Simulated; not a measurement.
# Mo2K2Rb4F12, a composed functional: a self-consistent calculation at fixed positions

Program: an electronic-structure code (development build), plane waves with its own PAW datasets. The cell is strained, with displaced atoms. It was generated, and needn't be a real material.

## Input

Lengths are in Å, energies in eV and positions fractional. Keys for the starting density, mixing and convergence are left out.

```yaml
crystal:
  lattice:
    - [-4.227902, 8.760742, 4.196338]
    - [4.313429, -0.097085, 4.476035]
    - [4.328547, 4.486796, -0.112204]
  atoms:
    - { symbol: Mo, position: [0.996003, 0.019438, 0.00785] }
    - { symbol: Mo, position: [0.490833, 0.478996, 0.012531] }
    - { symbol: K, position: [0.237692, 0.724475, 0.507657] }
    - { symbol: K, position: [0.730852, 0.25364, 0.530158] }
    - { symbol: Rb, position: [0.133673, 0.387535, 0.213594] }
    - { symbol: Rb, position: [0.62129, 0.858654, 0.261479] }
    - { symbol: Rb, position: [0.377634, 0.119452, 0.768052] }
    - { symbol: Rb, position: [0.886331, 0.645863, 0.730289] }
    - { symbol: F, position: [0.378051, 0.604732, 0.219427] }
    - { symbol: F, position: [0.895776, 0.114226, 0.212215] }
    - { symbol: F, position: [0.11581, 0.896035, 0.225497] }
    - { symbol: F, position: [0.616937, 0.436349, 0.174146] }
    - { symbol: F, position: [0.10022, 0.898272, 0.803287] }
    - { symbol: F, position: [0.59671, 0.378094, 0.773615] }
    - { symbol: F, position: [0.398734, 0.670447, 0.746962] }
    - { symbol: F, position: [0.897311, 0.09633, 0.775582] }
    - { symbol: F, position: [0.130943, 0.329981, 0.759869] }
    - { symbol: F, position: [0.590878, 0.868013, 0.7957] }
    - { symbol: F, position: [0.383527, 0.15501, 0.252666] }
    - { symbol: F, position: [0.889128, 0.656856, 0.201367] }
kpoints:
  mp_grid: { grid: [2, 4, 4], shift: [0.5, 0.5, 0.0] }
magnetization:
  spin_polarized: false
scf:
  occupations: { method: fermi_dirac, width: 0.0454 }
  lower_state_search: "off"
hamiltonian:
  pseudopotentials: { kind: paw }
  xc: { exchange: rpw86, correlation: none }
basis:
  ecutwfc: 420
```

## Result

- Free energy: -35656.0611 eV per cell, -1782.8031 eV per atom (its zero depends on the PAW datasets)
- Energy extrapolated to zero smearing: -35655.9363 eV per cell
- Valence electrons: 166
- k-points at the start of the run: 16
- Spin: not polarised

Electrons near each atom are the smooth valence density's integral over a sphere (radii in Å: Mo 1.40, K 1.40, Rb 1.40, F 0.96). The spheres may overlap, only waves up to 11 Å⁻¹ are summed, and the values aren't ionic charges.

| Atom | Electrons |
|---|---|
| Mo 1 | 13.94 |
| Mo 2 | 13.42 |
| K 3 | 8.02 |
| K 4 | 8.03 |
| Rb 5 | 7.44 |
| Rb 6 | 7.43 |
| Rb 7 | 7.45 |
| Rb 8 | 7.42 |
| F 9 | 6.78 |
| F 10 | 6.87 |
| F 11 | 6.74 |
| F 12 | 6.78 |
| F 13 | 6.80 |
| F 14 | 6.80 |
| F 15 | 6.72 |
| F 16 | 6.76 |
| F 17 | 6.75 |
| F 18 | 6.71 |
| F 19 | 6.75 |
| F 20 | 6.70 |

Long-wave Fourier components of the smooth valence density, as its integral over the cell times exp(-iG·r), in electrons:

| h k l | d, Å | Re | Im |
|---|---|---|---|
| 1 0 0 | 9.916 | -1.11 | -3.44 |
| 1 0 1 | 5.454 | 0.47 | -0.57 |
| 0 1 0 | 5.444 | 1.69 | 0.46 |
| 0 1 1 | 5.221 | 3.16 | 2.30 |
| 0 0 1 | 5.190 | 23.7 | 1.09 |
| 1 -1 0 | 5.166 | 21.3 | 0.58 |
| 1 1 1 | 5.024 | 17.9 | -1.54 |
| 2 0 0 | 4.958 | 23.8 | -0.48 |
| 1 1 0 | 4.457 | 34.4 | 0.78 |
| 2 0 1 | 4.452 | 36.8 | 3.22 |
| 1 -1 -1 | 4.299 | 36.2 | 4.63 |
| 1 0 -1 | 4.050 | 2.34 | 2.35 |
| 2 -1 0 | 4.031 | 7.02 | 1.19 |
| 2 1 1 | 3.988 | -4.27 | -7.13 |

This state isn't known to be the ground state.
